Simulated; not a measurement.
# Ni3BPr, a composed functional +U: a self-consistent calculation at fixed positions

Program: an electronic-structure code (development build), plane waves with its own PAW datasets. The cell is a known structure type with other elements put in, then strained and with its atoms displaced. It was generated, and needn't be a real material.

## Input

Lengths are in Å, energies in eV and positions fractional. Keys for the starting density, mixing and convergence are left out.

```yaml
crystal:
  lattice:
    - [3.802115, -0.000259, 0.001304]
    - [-0.000259, 3.811269, -0.003237]
    - [0.001651, -0.004101, 4.826476]
  atoms:
    - { symbol: Ni, position: [0.980297, 0.522036, 0.477304] }
    - { symbol: Ni, position: [0.536758, 0.974208, 0.490328] }
    - { symbol: B, position: [0.542672, 0.501517, 0.665891] }
    - { symbol: Pr, position: [0.014677, 0.972828, 0.992388] }
    - { symbol: Ni, position: [0.53785, 0.479626, 0.157457] }
kpoints:
  mp_grid: { grid: [5, 5, 4], shift: [0.5, 0.0, 0.0] }
magnetization:
  spin_polarized: false
scf:
  occupations: { method: fermi_dirac, width: 0.0196 }
hamiltonian:
  pseudopotentials: { kind: paw }
  xc: { exchange: { pbe: 0.65, slater: 0.35 }, correlation: vwn5 }
  hubbard:
    projectors: all-electron-ortho-atomic
    sites:
      - { species: Ni, l: d, u_eff: 3.02 }
      - { species: Pr, l: f, u_eff: 6.53 }
basis:
  ecutwfc: 420
```

## Result

- Free energy: -24575.6978 eV per cell, -4915.1396 eV per atom (its zero depends on the PAW datasets)
- Energy extrapolated to zero smearing: -24575.6964 eV per cell
- Valence electrons: 70
- k-points at the start of the run: 51
- Spin: not polarised

Electrons near each atom are the smooth valence density's integral over a sphere (radii in Å: Ni 1.38, B 1.15, Pr 1.40). The spheres may overlap, only waves up to 11 Å⁻¹ are summed, and the values aren't ionic charges.

| Atom | Electrons |
|---|---|
| Ni 1 | 18.06 |
| Ni 2 | 17.99 |
| B 3 | 2.86 |
| Pr 4 | 10.50 |
| Ni 5 | 17.98 |

Eigenvalues of the Hubbard occupation matrices (for one spin):

- Ni 1 3d: 0.85 0.86 0.91 0.92 0.94
- Ni 2 3d: 0.85 0.86 0.91 0.92 0.94
- Pr 4 4f: 0.01 0.01 0.01 0.01 0.01 0.01 0.99
- Ni 5 3d: 0.88 0.89 0.90 0.90 0.94

Long-wave Fourier components of the smooth valence density, as its integral over the cell times exp(-iG·r), in electrons:

| h k l | d, Å | Re | Im |
|---|---|---|---|
| 0 0 1 | 4.827 | -15.2 | -14.3 |
| 0 1 0 | 3.811 | -9.55 | 3.89 |
| 1 0 0 | 3.802 | -8.77 | 8.72 |
| 0 1 -1 | 2.994 | -0.30 | -15.6 |
| 0 1 1 | 2.989 | -2.54 | 7.39 |
| 1 0 1 | 2.988 | 1.52 | 5.35 |
| 1 0 -1 | 2.986 | -4.16 | -12.8 |
| 1 -1 0 | 2.692 | -6.68 | -4.58 |
| 1 1 0 | 2.692 | -7.18 | -0.34 |
| 0 0 2 | 2.413 | 22.2 | -6.69 |
| 1 -1 1 | 2.353 | 28.1 | -10.8 |
| 1 1 -1 | 2.351 | 34.2 | 5.37 |
| 1 1 1 | 2.350 | 32.5 | -7.90 |
| 1 -1 -1 | 2.349 | 35.0 | 1.48 |

This state isn't known to be the ground state.
